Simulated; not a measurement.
# Bi4La2Au2, PBE: a self-consistent calculation at fixed positions

Program: an electronic-structure code (development build), plane waves with its own PAW datasets. The cell is a known structure type with other elements put in, at an estimated volume, with no exact symmetry. It was generated, and needn't be a real material.

## Input

Lengths are in Å, energies in eV and positions fractional. Keys for the starting density, mixing and convergence are left out.

```yaml
crystal:
  lattice:
    - [4.69880488, -0.01913035, -0.0215965]
    - [-0.01913035, 4.65409816, 0.05764233]
    - [-0.04641499, 0.12388881, 9.7392407]
  atoms:
    - { symbol: Bi, position: [0.259826, 0.249811, 0.831621] }
    - { symbol: Bi, position: [0.769027, 0.761842, 0.176867] }
    - { symbol: La, position: [0.752206, 0.756406, 0.763041] }
    - { symbol: La, position: [0.240936, 0.255992, 0.232471] }
    - { symbol: Bi, position: [0.743277, 0.249679, 0.481443] }
    - { symbol: Bi, position: [0.25242, 0.750365, 0.502678] }
    - { symbol: Au, position: [0.728378, 0.24993, 0.015029] }
    - { symbol: Au, position: [0.223259, 0.773386, 0.994331] }
kpoints:
  mp_grid: { grid: [4, 4, 2], shift: [0.5, 0.0, 0.5] }
magnetization:
  spin_polarized: false
scf:
  occupations: { method: fermi_dirac }
  lower_state_search: "off"
hamiltonian:
  pseudopotentials: { kind: paw }
  xc: pbe
basis:
  ecutwfc: 420
```

## Result

- Free energy: -88389.6474 eV per cell, -11048.7059 eV per atom (its zero depends on the PAW datasets)
- Energy extrapolated to zero smearing: -88389.5986 eV per cell
- Valence electrons: 120
- k-points at the start of the run: 16
- Spin: not polarised

Electrons near each atom are the smooth valence density's integral over a sphere (radii in Å: Bi 1.40, La 1.40, Au 1.40). The spheres may overlap, only waves up to 11 Å⁻¹ are summed, and the values aren't ionic charges.

| Atom | Electrons |
|---|---|
| Bi 1 | 12.99 |
| Bi 2 | 12.99 |
| La 3 | 8.22 |
| La 4 | 8.27 |
| Bi 5 | 12.87 |
| Bi 6 | 12.87 |
| Au 7 | 17.96 |
| Au 8 | 17.97 |

Long-wave Fourier components of the smooth valence density, as its integral over the cell times exp(-iG·r), in electrons:

| h k l | d, Å | Re | Im |
|---|---|---|---|
| 0 0 1 | 9.737 | 23.1 | -2.78 |
| 0 0 2 | 4.868 | 26.6 | 0.71 |
| 1 0 0 | 4.699 | 0.99 | -0.02 |
| 0 1 0 | 4.653 | 3.16 | -0.23 |
| 1 0 -1 | 4.247 | -8.02 | 1.05 |
| 0 1 1 | 4.240 | 5.28 | -0.99 |
| 1 0 1 | 4.216 | 10.8 | -2.25 |
| 0 1 -1 | 4.158 | -0.44 | -0.71 |
| 0 1 2 | 3.407 | 13.4 | -0.83 |
| 1 0 -2 | 3.397 | -14.5 | -0.22 |
| 1 0 2 | 3.365 | 12.9 | -2.10 |
| 0 1 -2 | 3.322 | -10.1 | -0.19 |
| 1 -1 0 | 3.319 | -15.5 | -6.30 |
| 1 1 0 | 3.293 | 16.3 | 4.58 |

This state isn't known to be the ground state.
